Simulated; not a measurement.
# VF3K, PBE: a self-consistent calculation at fixed positions

Program: an electronic-structure code (development build), plane waves with its own PAW datasets. The cell matches entry 4344527 of the Crystallography Open Database, at 0.992 times its volume per atom.

## Input

Lengths are in Å, energies in eV and positions fractional. Keys for the starting density, mixing and convergence are left out.

```yaml
crystal:
  lattice:
    - [4.120464, 0.0, 0.0]
    - [0.0, 4.120464, 0.0]
    - [0.0, 0.0, 4.120464]
  atoms:
    - { symbol: V, position: [0.5, 0.5, 0.5] }
    - { symbol: F, position: [0.5, 0.5, 0.0] }
    - { symbol: F, position: [0.0, 0.5, 0.5] }
    - { symbol: F, position: [0.5, 0.0, 0.5] }
    - { symbol: K, position: [0.0, 0.0, 0.0] }
kpoints:
  mp_grid: { grid: [5, 5, 5], shift: [0.0, 0.0, 0.0] }
magnetization:
  spin_polarized: false
scf:
  occupations: { method: fermi_dirac }
  lower_state_search: "off"
hamiltonian:
  pseudopotentials: { kind: paw }
  xc: pbe
basis:
  ecutwfc: 420
```

## Result

- Free energy: -6878.7021 eV per cell, -1375.7404 eV per atom (its zero depends on the PAW datasets)
- Energy extrapolated to zero smearing: -6878.5927 eV per cell
- Valence electrons: 43
- k-points at the start of the run: 10
- Spin: not polarised

Electrons near each atom are the smooth valence density's integral over a sphere (radii in Å: V 1.40, F 0.96, K 1.40). The spheres may overlap, only waves up to 11 Å⁻¹ are summed, and the values aren't ionic charges.

| Atom | Electrons |
|---|---|
| V 1 | 12.41 |
| F 2 | 6.73 |
| F 3 | 6.73 |
| F 4 | 6.73 |
| K 5 | 7.84 |

Long-wave Fourier components of the smooth valence density, as its integral over the cell times exp(-iG·r), in electrons:

| h k l | d, Å | Re | Im |
|---|---|---|---|
| 0 0 1 | 4.120 | -9.84 | 0.00 |
| 0 1 0 | 4.120 | -9.84 | 0.00 |
| 1 0 0 | 4.120 | -9.84 | 0.00 |
| 0 1 1 | 2.914 | 7.71 | 0.00 |
| 0 1 -1 | 2.914 | 7.71 | 0.00 |
| 1 0 1 | 2.914 | 7.71 | 0.00 |
| 1 0 -1 | 2.914 | 7.71 | 0.00 |
| 1 1 0 | 2.914 | 7.71 | 0.00 |
| 1 -1 0 | 2.914 | 7.71 | 0.00 |
| 1 1 1 | 2.379 | 11.0 | 0.00 |
| 1 1 -1 | 2.379 | 11.0 | 0.00 |
| 1 -1 1 | 2.379 | 11.0 | 0.00 |
| 1 -1 -1 | 2.379 | 11.0 | 0.00 |
| 0 0 2 | 2.060 | 21.4 | 0.00 |

This state isn't known to be the ground state.
